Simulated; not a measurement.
# SrSIr3, HSE06: a self-consistent calculation at fixed positions

Program: an electronic-structure code (development build), plane waves with its own PAW datasets. The cell is a crystal's, with a point defect. It was generated, and needn't be a real material.

## Input

Lengths are in Å, energies in eV and positions fractional. Keys for the starting density, mixing and convergence are left out.

```yaml
crystal:
  lattice:
    - [4.384838, -0.033096, -0.028915]
    - [-0.033096, 4.279326, 0.096485]
    - [-0.028915, 0.096485, 4.491965]
  atoms:
    - { symbol: Sr, position: [0.470696, 0.482114, 0.504191], spin: 0.0 }
    - { symbol: S, position: [0.032074, 0.995612, 0.982061], spin: 0.0 }
    - { symbol: Ir, position: [0.525697, 0.022124, 0.964638], spin: 1.0 }
    - { symbol: Ir, position: [0.029674, 0.492629, 0.00977], spin: 1.0 }
    - { symbol: Ir, position: [0.980065, 0.984073, 0.515464], spin: 1.0 }
kpoints:
  mp_grid: { grid: [4, 4, 4], shift: [0, 0, 0] }
magnetization:
  spin_polarized: true
scf:
  occupations: { method: fermi_dirac, width: 0.0304 }
hamiltonian:
  pseudopotentials: { kind: paw }
  xc: hse06
basis:
  ecutwfc: 420
```

## Result

- Free energy: -40258.4219 eV per cell, -8051.6844 eV per atom (its zero depends on the PAW datasets)
- Energy extrapolated to zero smearing: -40258.4200 eV per cell
- Valence electrons: 67
- k-points at the start of the run: 36
- Spin: collinear
- Total spin moment of the cell: about 0.3 μB

Electrons near each atom are the smooth valence density's integral over a sphere (radii in Å: Sr 1.40, S 1.32, Ir 1.40). The spheres may overlap, only waves up to 11 Å⁻¹ are summed, and the values aren't ionic charges. The spin moments are the program's own, from other spheres that don't overlap.

| Atom | Electrons | Spin moment, μB |
|---|---|---|
| Sr 1 | 8.27 | -0.01 |
| S 2 | 7.00 | 0.04 |
| Ir 3 | 16.31 | -0.05 |
| Ir 4 | 16.37 | 0.42 |
| Ir 5 | 16.26 | -0.10 |

Long-wave Fourier components of the smooth valence density, as its integral over the cell times exp(-iG·r), in electrons:

| h k l | d, Å | Re | Im |
|---|---|---|---|
| 0 0 1 | 4.488 | 10.1 | 4.07 |
| 1 0 0 | 4.384 | 10.2 | -0.69 |
| 0 1 0 | 4.276 | 10.0 | -1.75 |
| 0 1 1 | 3.166 | -2.95 | 1.85 |
| 1 0 -1 | 3.156 | -2.23 | 0.45 |
| 1 0 1 | 3.117 | -3.29 | -2.92 |
| 1 -1 0 | 3.084 | -2.70 | 2.59 |
| 1 1 0 | 3.039 | -2.86 | 7.61 |
| 0 1 -1 | 3.030 | -3.39 | -6.26 |
| 1 -1 -1 | 2.591 | -27.0 | 1.40 |
| 1 1 1 | 2.543 | -26.3 | 0.20 |
| 1 -1 1 | 2.495 | -25.5 | 1.00 |
| 1 1 -1 | 2.490 | -24.4 | 0.44 |
| 0 0 2 | 2.244 | 24.2 | 0.84 |

This state isn't known to be the ground state.
